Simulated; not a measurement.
# Ag2AsKO4, a composed functional: a self-consistent calculation at fixed positions

Program: an electronic-structure code (development build), plane waves with its own PAW datasets. The cell is strained, with displaced atoms. It was generated, and needn't be a real material.

## Input

Lengths are in Å, energies in eV and positions fractional. Keys for the starting density, mixing and convergence are left out.

```yaml
crystal:
  lattice:
    - [-2.985006, 3.010723, 3.61157]
    - [3.019074, -3.044428, 3.668066]
    - [2.999575, 3.058997, -3.639667]
  atoms:
    - { symbol: Ag, position: [0.268173, 0.758128, 0.527893] }
    - { symbol: Ag, position: [0.741557, 0.263005, 0.494097] }
    - { symbol: As, position: [0.012837, 0.988355, 0.993035] }
    - { symbol: K, position: [0.484854, 0.518892, 0.999304] }
    - { symbol: O, position: [0.055582, 0.68369, 0.985812] }
    - { symbol: O, position: [0.320318, 0.316112, 0.330155] }
    - { symbol: O, position: [0.69373, 0.03726, 0.014462] }
    - { symbol: O, position: [0.944502, 0.945112, 0.64339] }
kpoints:
  mp_grid: { grid: [2, 2, 3], shift: [0, 0, 0] }
magnetization:
  spin_polarized: false
scf:
  occupations: { method: gaussian, width: 0.2551 }
hamiltonian:
  pseudopotentials: { kind: paw }
  xc: { preset: r2scan0, exx: 0.083 }
basis:
  ecutwfc: 500
```

## Result

The hybrid ran on the mesh above. Its free energy and density were then corrected to a 4×4×4 mesh, by adding the change that an r2SCAN run showed between the two meshes.

- Free energy: -23885.9661 eV per cell, -2985.7458 eV per atom (its zero depends on the PAW datasets)
- Valence electrons: 86
- k-points at the start of the run: 8
- Spin: not polarised

Electrons near each atom are the smooth valence density's integral over a sphere (radii in Å: Ag 1.40, As 1.40, K 1.40, O 0.95). The spheres may overlap, only waves up to 11 Å⁻¹ are summed, and the values aren't ionic charges.

| Atom | Electrons |
|---|---|
| Ag 1 | 17.87 |
| Ag 2 | 17.94 |
| As 3 | 15.56 |
| K 4 | 7.83 |
| O 5 | 5.69 |
| O 6 | 5.66 |
| O 7 | 5.61 |
| O 8 | 5.70 |

Long-wave Fourier components of the smooth valence density, as its integral over the cell times exp(-iG·r), in electrons:

| h k l | d, Å | Re | Im |
|---|---|---|---|
| 0 1 -1 | 4.683 | 16.5 | 0.88 |
| 0 1 0 | 4.660 | 10.8 | 2.28 |
| 1 0 0 | 4.640 | 8.66 | -1.32 |
| 1 0 -1 | 4.617 | 10.8 | -4.35 |
| 0 0 1 | 4.284 | -7.57 | 2.14 |
| 1 -1 0 | 4.263 | -8.64 | -1.00 |
| 1 1 -1 | 3.640 | -14.3 | 0.26 |
| 1 -1 1 | 3.035 | 29.7 | -0.71 |
| 1 -1 -1 | 3.009 | 28.8 | 2.82 |
| 0 2 -1 | 2.786 | 37.1 | -14.5 |
| 1 1 0 | 2.774 | 37.4 | 11.9 |
| 1 1 -2 | 2.773 | 37.6 | 11.5 |
| 2 0 -1 | 2.750 | 35.9 | -15.0 |
| 0 1 -2 | 2.547 | -1.87 | 10.4 |

This state isn't known to be the ground state.
